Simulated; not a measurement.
# F6MoNa, PBEsol with spin-orbit coupling: a self-consistent calculation at fixed positions

Program: an electronic-structure code (development build), plane waves with its own PAW datasets. The cell is strained, with displaced atoms. It was generated, and needn't be a real material.

## Input

Lengths are in Å, energies in eV and positions fractional. Keys for the starting density, mixing and convergence are left out.

```yaml
crystal:
  lattice:
    - [-0.041073, 4.006024, 4.143492]
    - [4.020684, -0.052146, 4.154564]
    - [4.009006, 4.005418, -0.040468]
  atoms:
    - { symbol: F, position: [0.807094, 0.18451, 0.208302] }
    - { symbol: F, position: [0.196453, 0.777499, 0.230914] }
    - { symbol: F, position: [0.22078, 0.78824, 0.78976] }
    - { symbol: F, position: [0.769961, 0.230075, 0.787921] }
    - { symbol: F, position: [0.198628, 0.220229, 0.79557] }
    - { symbol: F, position: [0.774246, 0.790982, 0.211573] }
    - { symbol: Mo, position: [0.004075, 0.004458, 0.994885], spin: 2, spin_axis: [0.70741, 0.70677, -0.00714] }
    - { symbol: Na, position: [0.50494, 0.491892, 0.506729] }
kpoints:
  mp_grid: { grid: [4, 4, 4], shift: [0.5, 0.5, 0.0] }
magnetization:
  noncollinear: true
  spin_orbit: true
scf:
  occupations: { method: fermi_dirac }
hamiltonian:
  pseudopotentials: { kind: paw_fr }
  xc: pbesol
basis:
  ecutwfc: 420
```

## Result

- Free energy: -11177.5828 eV per cell, -1397.1978 eV per atom (its zero depends on the PAW datasets)
- Energy extrapolated to zero smearing: -11177.5262 eV per cell
- Valence electrons: 65
- k-points at the start of the run: 64
- Spin: spinor wavefunctions
- Total spin moment of the cell: about (1.0, 0.1, 0.0) μB

Electrons near each atom are the smooth valence density's integral over a sphere (radii in Å: F 0.96, Mo 1.40, Na 1.40). The spheres may overlap, only waves up to 11 Å⁻¹ are summed, and the values aren't ionic charges. The spin moments are the program's own, under a smooth weight round each atom that overlaps its neighbours', so an atom can show some of a neighbour's spin and they needn't add up to the total.

| Atom | Electrons | Spin moment (x, y, z), μB |
|---|---|---|
| F 1 | 7.03 | 0.10, 0.01, 0.00 |
| F 2 | 6.87 | 0.15, 0.01, 0.01 |
| F 3 | 6.88 | 0.07, 0.01, 0.00 |
| F 4 | 6.83 | 0.13, 0.01, 0.00 |
| F 5 | 6.88 | 0.15, 0.01, 0.01 |
| F 6 | 6.78 | 0.10, 0.01, 0.01 |
| Mo 7 | 16.75 | 0.61, 0.05, 0.02 |
| Na 8 | 8.30 | 0.00, 0.00, 0.00 |

Long-wave Fourier components of the smooth valence density, as the integral over the cell of the density times exp(-iG·r), in electrons:

| h k l | d, Å | Re | Im |
|---|---|---|---|
| 0 1 0 | 4.737 | 11.5 | -0.37 |
| 1 0 0 | 4.721 | 12.0 | 0.27 |
| 0 0 1 | 4.718 | 11.6 | 0.47 |
| 1 1 1 | 4.657 | 12.3 | 0.24 |
| 1 1 0 | 4.169 | 30.5 | 0.07 |
| 0 1 1 | 4.035 | 31.3 | -2.57 |
| 1 0 1 | 4.031 | 29.9 | -1.22 |
| 0 1 -1 | 2.917 | 4.78 | 0.79 |
| 1 0 -1 | 2.910 | 5.89 | 1.26 |
| 1 2 1 | 2.889 | 6.11 | -0.88 |
| 2 1 1 | 2.880 | 5.32 | -3.89 |
| 1 -1 0 | 2.871 | 5.83 | 0.99 |
| 1 1 2 | 2.833 | 5.69 | -0.03 |
| 1 1 -1 | 2.509 | -3.53 | -1.30 |

This state isn't known to be the ground state.
